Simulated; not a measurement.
# NBiCa3, a composed functional: a self-consistent calculation at fixed positions

Program: an electronic-structure code (development build), plane waves with its own PAW datasets. The cell is strained, with displaced atoms. It was generated, and needn't be a real material.

## Input

Lengths are in Å, energies in eV and positions fractional. Keys for the starting density, mixing and convergence are left out.

```yaml
crystal:
  lattice:
    - [4.774462, 0.066306, 0.117698]
    - [0.066306, 4.914913, -0.120824]
    - [0.117698, -0.120824, 4.979818]
  atoms:
    - { symbol: "N", position: [0.5302, 0.516924, 0.478794] }
    - { symbol: Bi, position: [0.022178, 0.00166, 0.997701] }
    - { symbol: Ca, position: [0.027667, 0.514003, 0.514271] }
    - { symbol: Ca, position: [0.512198, 0.98789, 0.496721] }
    - { symbol: Ca, position: [0.540248, 0.474885, 0.000351] }
kpoints:
  mp_grid: { grid: [4, 4, 4], shift: [0.0, 0.0, 0.0] }
magnetization:
  spin_polarized: false
scf:
  occupations: { method: fermi_dirac }
  lower_state_search: "off"
hamiltonian:
  pseudopotentials: { kind: paw }
  xc: { exchange: { rpbe: 0.54, b88: 0.46 }, correlation: lyp }
basis:
  ecutwfc: 420
```

## Result

- Free energy: -18267.6603 eV per cell, -3653.5321 eV per atom (its zero depends on the PAW datasets)
- Energy extrapolated to zero smearing: -18267.6585 eV per cell
- Valence electrons: 50
- k-points at the start of the run: 36
- Spin: not polarised

Electrons near each atom are the smooth valence density's integral over a sphere (radii in Å: N 1.02, Bi 1.40, Ca 1.40). The spheres may overlap, only waves up to 11 Å⁻¹ are summed, and the values aren't ionic charges.

| Atom | Electrons |
|---|---|
| N 1 | 4.78 |
| Bi 2 | 13.07 |
| Ca 3 | 8.58 |
| Ca 4 | 8.57 |
| Ca 5 | 8.54 |

Long-wave Fourier components of the smooth valence density, as its integral over the cell times exp(-iG·r), in electrons:

| h k l | d, Å | Re | Im |
|---|---|---|---|
| 0 0 1 | 4.971 | -0.56 | 0.06 |
| 0 1 0 | 4.909 | -0.52 | 0.43 |
| 1 0 0 | 4.769 | -0.58 | 0.44 |
| 0 1 -1 | 3.583 | 7.23 | -2.61 |
| 1 0 1 | 3.529 | 7.48 | 1.52 |
| 1 1 0 | 3.471 | 6.91 | -1.53 |
| 0 1 1 | 3.409 | 6.86 | -2.52 |
| 1 -1 0 | 3.372 | 6.25 | -2.47 |
| 1 0 -1 | 3.360 | 6.61 | -1.19 |
| 1 -1 1 | 2.885 | 19.9 | -4.90 |
| 1 1 1 | 2.847 | 19.9 | -2.72 |
| 1 1 -1 | 2.845 | 20.3 | -1.33 |
| 1 -1 -1 | 2.705 | 18.7 | -3.22 |
| 0 0 2 | 2.485 | 23.1 | 0.30 |

This state isn't known to be the ground state.
